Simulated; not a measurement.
# CaTe, r2SCAN: a self-consistent calculation at fixed positions

Program: an electronic-structure code (development build), plane waves with its own PAW datasets. The cell matches entry 1010881 of the Crystallography Open Database, at 1.038 times its volume per atom.

## Input

Lengths are in Å, energies in eV and positions fractional. Keys for the starting density, mixing and convergence are left out.

```yaml
crystal:
  lattice:
    - [0.0, 3.212275, 3.212275]
    - [3.212275, 0.0, 3.212275]
    - [3.212275, 3.212275, 0.0]
  atoms:
    - { symbol: Ca, position: [0.0, 0.0, 0.0] }
    - { symbol: Te, position: [0.5, 0.5, 0.5] }
kpoints:
  mp_grid: { grid: [5, 5, 5], shift: [0.0, 0.0, 0.0] }
magnetization:
  spin_polarized: false
scf:
  occupations: { method: fermi_dirac }
  lower_state_search: "off"
hamiltonian:
  pseudopotentials: { kind: paw }
  xc: r2scan
basis:
  ecutwfc: 500
```

## Result

- Free energy: -8820.3400 eV per cell, -4410.1700 eV per atom (its zero depends on the PAW datasets)
- Energy extrapolated to zero smearing: -8820.3400 eV per cell
- Valence electrons: 26
- k-points at the start of the run: 10
- Spin: not polarised

Electrons near each atom are the smooth valence density's integral over a sphere (radii in Å: Ca 1.40, Te 1.40). The spheres may overlap, only waves up to 11 Å⁻¹ are summed, and the values aren't ionic charges.

| Atom | Electrons |
|---|---|
| Ca 1 | 8.33 |
| Te 2 | 14.26 |

Long-wave Fourier components of the smooth valence density, as its integral over the cell times exp(-iG·r), in electrons:

| h k l | d, Å | Re | Im |
|---|---|---|---|
| 0 1 0 | 3.709 | -4.67 | 0.00 |
| 1 0 0 | 3.709 | -4.67 | 0.00 |
| 1 1 1 | 3.709 | -4.67 | 0.00 |
| 0 0 1 | 3.709 | -4.67 | 0.00 |
| 0 1 1 | 3.212 | 15.9 | 0.00 |
| 1 0 1 | 3.212 | 15.9 | 0.00 |
| 1 1 0 | 3.212 | 15.9 | 0.00 |
| 1 1 2 | 2.271 | 11.2 | 0.00 |
| 1 -1 0 | 2.271 | 11.2 | 0.00 |
| 0 1 -1 | 2.271 | 11.2 | 0.00 |
| 1 0 -1 | 2.271 | 11.2 | 0.00 |
| 1 2 1 | 2.271 | 11.2 | 0.00 |
| 2 1 1 | 2.271 | 11.2 | 0.00 |
| 0 2 1 | 1.937 | -2.21 | 0.00 |

This state isn't known to be the ground state.
